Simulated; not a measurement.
# Br4W2, r2SCAN: a self-consistent calculation at fixed positions

Program: an electronic-structure code (development build), plane waves with its own PAW datasets. The cell is a known structure type with other elements put in, at an estimated volume. It was generated, and needn't be a real material.

## Input

Lengths are in Å, energies in eV and positions fractional. Keys for the starting density, mixing and convergence are left out.

```yaml
crystal:
  lattice:
    - [0.0, 0.0, 5.69012]
    - [5.71681, 0.0, 0.0]
    - [2.858405, 5.340583, -2.84506]
  atoms:
    - { symbol: Br, position: [0.11501, 0.09919, 0.23002] }
    - { symbol: Br, position: [0.88499, 0.90081, 0.76998] }
    - { symbol: Br, position: [0.38499, 0.32921, 0.76998] }
    - { symbol: Br, position: [0.61501, 0.67079, 0.23002] }
    - { symbol: W, position: [0.25, 0.0, 0.0] }
    - { symbol: W, position: [0.75, 0.0, 0.0] }
kpoints:
  mp_grid: { grid: [4, 4, 4], shift: [0.0, 0.0, 0.5] }
magnetization:
  spin_polarized: false
scf:
  occupations: { method: fermi_dirac }
  lower_state_search: "off"
hamiltonian:
  pseudopotentials: { kind: paw }
  xc: r2scan
basis:
  ecutwfc: 500
```

## Result

- Free energy: -31960.5372 eV per cell, -5326.7562 eV per atom (its zero depends on the PAW datasets)
- Energy extrapolated to zero smearing: -31960.4582 eV per cell
- Valence electrons: 56
- k-points at the start of the run: 17
- Spin: not polarised

Electrons near each atom are the smooth valence density's integral over a sphere (radii in Å: Br 1.40, W 1.40). The spheres may overlap, only waves up to 11 Å⁻¹ are summed, and the values aren't ionic charges.

| Atom | Electrons |
|---|---|
| Br 1 | 6.65 |
| Br 2 | 6.65 |
| Br 3 | 6.65 |
| Br 4 | 6.65 |
| W 5 | 13.35 |
| W 6 | 13.35 |

Long-wave Fourier components of the smooth valence density, as its integral over the cell times exp(-iG·r), in electrons:

| h k l | d, Å | Re | Im |
|---|---|---|---|
| 0 0 1 | 5.341 | 25.1 | 0.00 |
| 0 1 0 | 5.040 | 25.2 | 0.00 |
| 0 1 1 | 5.040 | 25.2 | 0.00 |
| 1 1 1 | 3.218 | -12.3 | 0.00 |
| 1 1 -1 | 3.218 | 12.3 | 0.00 |
| 1 -1 0 | 3.218 | 12.3 | 0.00 |
| 1 -1 -2 | 3.218 | -12.3 | 0.00 |
| 0 1 2 | 3.022 | 13.5 | 0.00 |
| 0 1 -1 | 3.022 | 13.5 | 0.00 |
| 0 2 1 | 2.858 | 4.87 | 0.00 |
| 2 0 -1 | 2.845 | -3.74 | 0.00 |
| 0 0 2 | 2.670 | 4.39 | 0.00 |
| 0 2 0 | 2.520 | 11.1 | 0.00 |
| 0 2 2 | 2.520 | 11.1 | 0.00 |

This state isn't known to be the ground state.
